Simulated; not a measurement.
# O6Ga4, a composed functional: a self-consistent calculation at fixed positions

Program: an electronic-structure code (development build), plane waves with its own PAW datasets. The cell is a known structure type with other elements put in, at an estimated volume. It was generated, and needn't be a real material.

## Input

Lengths are in Å, energies in eV and positions fractional. Keys for the starting density, mixing and convergence are left out.

```yaml
crystal:
  lattice:
    - [2.768304, 4.682653, 0.0]
    - [2.768304, -4.682653, 0.0]
    - [0.0, 0.0, -4.955702]
  atoms:
    - { symbol: O, position: [0.2475, 0.2475, 0.5] }
    - { symbol: O, position: [0.7525, 0.7525, 0.0] }
    - { symbol: O, position: [0.6609, 0.0787, 0.4198] }
    - { symbol: O, position: [0.3391, 0.9213, 0.9198] }
    - { symbol: O, position: [0.9213, 0.3391, 0.9198] }
    - { symbol: O, position: [0.0787, 0.6609, 0.4198] }
    - { symbol: Ga, position: [0.3252, 0.996, 0.5665] }
    - { symbol: Ga, position: [0.6748, 0.004, 0.0665] }
    - { symbol: Ga, position: [0.004, 0.6748, 0.0665] }
    - { symbol: Ga, position: [0.996, 0.3252, 0.5665] }
kpoints:
  mp_grid: { grid: [2, 2, 2], shift: [0, 0, 0] }
magnetization:
  spin_polarized: false
scf:
  occupations: { method: fermi_dirac }
hamiltonian:
  pseudopotentials: { kind: paw }
  xc:
    exchange: pbe
    correlation: pbe
    exx: [{ coeff: 0.206, omega: 0.592 }, { coeff: 0.134 }]
basis:
  ecutwfc: 420
```

## Result

The hybrid ran on the mesh above. Its free energy and density were then corrected to a 4×4×4 mesh, by adding the change that a PBE run showed between the two meshes.

- Free energy: -18538.9911 eV per cell, -1853.8991 eV per atom (its zero depends on the PAW datasets)
- Valence electrons: 88
- k-points at the start of the run: 6
- Spin: not polarised

Electrons near each atom are the smooth valence density's integral over a sphere (radii in Å: O 0.95, Ga 1.40). The spheres may overlap, only waves up to 11 Å⁻¹ are summed, and the values aren't ionic charges.

| Atom | Electrons |
|---|---|
| O 1 | 6.00 |
| O 2 | 6.00 |
| O 3 | 5.92 |
| O 4 | 5.92 |
| O 5 | 5.92 |
| O 6 | 5.92 |
| Ga 7 | 14.24 |
| Ga 8 | 14.24 |
| Ga 9 | 14.24 |
| Ga 10 | 14.24 |

Long-wave Fourier components of the smooth valence density, as its integral over the cell times exp(-iG·r), in electrons:

| h k l | d, Å | Re | Im |
|---|---|---|---|
| 0 1 0 | 4.766 | 15.6 | 0.00 |
| 1 0 0 | 4.766 | 15.6 | 0.00 |
| 1 -1 0 | 4.683 | -28.2 | 0.00 |
| 0 1 1 | 3.435 | 8.47 | 21.8 |
| 0 1 -1 | 3.435 | -8.47 | 21.8 |
| 1 0 1 | 3.435 | 8.47 | 21.8 |
| 1 0 -1 | 3.435 | -8.47 | 21.8 |
| 1 1 0 | 2.768 | -24.8 | 0.00 |
| 1 -2 0 | 2.719 | -26.2 | 0.00 |
| 2 -1 0 | 2.719 | -26.2 | 0.00 |
| 0 0 2 | 2.478 | 38.2 | -10.6 |
| 1 1 1 | 2.417 | 19.2 | 13.1 |
| 1 1 -1 | 2.417 | -19.2 | 13.1 |
| 1 -2 1 | 2.384 | 14.6 | 10.0 |

This state isn't known to be the ground state.
